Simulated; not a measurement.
# Bi2I6Re, a composed functional: a self-consistent calculation at fixed positions

Program: an electronic-structure code (development build), plane waves with its own PAW datasets. The cell is a known structure type with other elements put in, at an estimated volume. It was generated, and needn't be a real material.

## Input

Lengths are in Å, energies in eV and positions fractional. Keys for the starting density, mixing and convergence are left out.

```yaml
crystal:
  lattice:
    - [0.0, 5.577795, 5.577795]
    - [5.577795, 0.0, 5.577795]
    - [5.577795, 5.577795, 0.0]
  atoms:
    - { symbol: Bi, position: [0.25, 0.25, 0.25] }
    - { symbol: Bi, position: [0.75, 0.75, 0.75] }
    - { symbol: I, position: [0.7698, 0.2302, 0.2302] }
    - { symbol: I, position: [0.2302, 0.7698, 0.2302] }
    - { symbol: I, position: [0.2302, 0.7698, 0.7698] }
    - { symbol: I, position: [0.7698, 0.2302, 0.7698] }
    - { symbol: I, position: [0.2302, 0.2302, 0.7698] }
    - { symbol: I, position: [0.7698, 0.7698, 0.2302] }
    - { symbol: Re, position: [0.0, 0.0, 0.0] }
kpoints:
  mp_grid: { grid: [3, 3, 3], shift: [0.0, 0.0, 0.0] }
magnetization:
  spin_polarized: false
scf:
  occupations: { method: gaussian, width: 0.0588 }
  lower_state_search: "off"
hamiltonian:
  pseudopotentials: { kind: paw }
  xc: { exchange: { rpbe: 0.14, rpw86: 0.86 }, correlation: vwn5 }
basis:
  ecutwfc: 420
```

## Result

- Free energy: -81887.7546 eV per cell, -9098.6394 eV per atom (its zero depends on the PAW datasets)
- Energy extrapolated to zero smearing: -81887.7525 eV per cell
- Valence electrons: 147
- k-points at the start of the run: 4
- Spin: not polarised

Electrons near each atom are the smooth valence density's integral over a sphere (radii in Å: Bi 1.40, I 1.40, Re 1.40). The spheres may overlap, only waves up to 11 Å⁻¹ are summed, and the values aren't ionic charges.

| Atom | Electrons |
|---|---|
| Bi 1 | 12.56 |
| Bi 2 | 12.56 |
| I 3 | 15.16 |
| I 4 | 15.16 |
| I 5 | 15.16 |
| I 6 | 15.16 |
| I 7 | 15.16 |
| I 8 | 15.16 |
| Re 9 | 13.96 |

Long-wave Fourier components of the smooth valence density, as its integral over the cell times exp(-iG·r), in electrons:

| h k l | d, Å | Re | Im |
|---|---|---|---|
| 0 0 1 | 6.441 | 24.1 | 0.00 |
| 0 1 0 | 6.441 | 24.1 | 0.00 |
| 1 0 0 | 6.441 | 24.1 | 0.00 |
| 1 1 1 | 6.441 | 24.1 | 0.00 |
| 0 1 1 | 5.578 | 17.9 | 0.00 |
| 1 0 1 | 5.578 | 17.9 | 0.00 |
| 1 1 0 | 5.578 | 17.9 | 0.00 |
| 0 1 -1 | 3.944 | 7.06 | 0.00 |
| 1 0 -1 | 3.944 | 7.06 | 0.00 |
| 1 1 2 | 3.944 | 7.06 | 0.00 |
| 1 2 1 | 3.944 | 7.06 | 0.00 |
| 1 -1 0 | 3.944 | 7.06 | 0.00 |
| 2 1 1 | 3.944 | 7.06 | 0.00 |
| 0 1 2 | 3.364 | 6.69 | 0.00 |

This state isn't known to be the ground state.
